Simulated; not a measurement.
# Ba4P4Ag4, PBE: a self-consistent calculation at fixed positions

Program: an electronic-structure code (development build), plane waves with its own PAW datasets. The cell is strained, with displaced atoms. It was generated, and needn't be a real material.

## Input

Lengths are in Å, energies in eV and positions fractional. Keys for the starting density, mixing and convergence are left out.

```yaml
crystal:
  lattice:
    - [6.802477, 3.744522, 0.034458]
    - [-2.33313, 3.85821, 0.057611]
    - [2.211942, 3.918863, 8.773628]
  atoms:
    - { symbol: Ba, position: [0.981094, 0.013442, 0.973567] }
    - { symbol: Ba, position: [0.507152, 0.493894, 0.002171] }
    - { symbol: Ba, position: [0.274515, 0.244443, 0.480289] }
    - { symbol: Ba, position: [0.76234, 0.698262, 0.490125] }
    - { symbol: P, position: [0.029781, 0.367745, 0.271566] }
    - { symbol: P, position: [0.539793, 0.857464, 0.244421] }
    - { symbol: P, position: [0.462234, 0.081473, 0.735629] }
    - { symbol: P, position: [0.935709, 0.706096, 0.743454] }
    - { symbol: Ag, position: [0.284746, 0.637287, 0.754985] }
    - { symbol: Ag, position: [0.759606, 0.087159, 0.78769] }
    - { symbol: Ag, position: [0.208235, 0.853529, 0.274853] }
    - { symbol: Ag, position: [0.694217, 0.345967, 0.237765] }
kpoints:
  mp_grid: { grid: [3, 4, 2], shift: [0.5, 0.5, 0.5] }
magnetization:
  spin_polarized: false
scf:
  occupations: { method: fermi_dirac }
  lower_state_search: "off"
hamiltonian:
  pseudopotentials: { kind: paw }
  xc: pbe
basis:
  ecutwfc: 420
```

## Result

- Free energy: -57190.2245 eV per cell, -4765.8520 eV per atom (its zero depends on the PAW datasets)
- Energy extrapolated to zero smearing: -57190.2207 eV per cell
- Valence electrons: 136
- k-points at the start of the run: 12
- Spin: not polarised

Electrons near each atom are the smooth valence density's integral over a sphere (radii in Å: Ba 1.40, P 1.39, Ag 1.40). The spheres may overlap, only waves up to 11 Å⁻¹ are summed, and the values aren't ionic charges.

| Atom | Electrons |
|---|---|
| Ba 1 | 7.42 |
| Ba 2 | 7.42 |
| Ba 3 | 7.42 |
| Ba 4 | 7.41 |
| P 5 | 4.41 |
| P 6 | 4.60 |
| P 7 | 4.55 |
| P 8 | 4.62 |
| Ag 9 | 18.17 |
| Ag 10 | 18.31 |
| Ag 11 | 18.18 |
| Ag 12 | 18.18 |

Long-wave Fourier components of the smooth valence density, as the integral over the cell of the density times exp(-iG·r), in electrons:

| h k l | d, Å | Re | Im |
|---|---|---|---|
| 0 0 1 | 8.725 | 2.26 | -0.50 |
| 1 0 1 | 7.115 | -2.38 | 8.80 |
| 1 0 0 | 7.064 | -5.00 | 2.23 |
| 1 0 2 | 4.676 | 4.85 | 7.48 |
| 1 0 -1 | 4.633 | -0.03 | 7.91 |
| 0 1 1 | 4.389 | -3.86 | 1.07 |
| 0 0 2 | 4.363 | -49.5 | 14.1 |
| 0 1 0 | 4.334 | 3.85 | 3.94 |
| 1 -1 0 | 3.966 | -18.0 | -1.03 |
| 2 0 1 | 3.879 | -14.2 | -3.40 |
| 1 1 1 | 3.828 | -12.5 | -0.40 |
| 1 -1 -1 | 3.635 | 37.2 | 4.93 |
| 0 1 2 | 3.607 | -5.99 | 3.91 |
| 1 -1 1 | 3.586 | -38.0 | 9.88 |

This state isn't known to be the ground state.
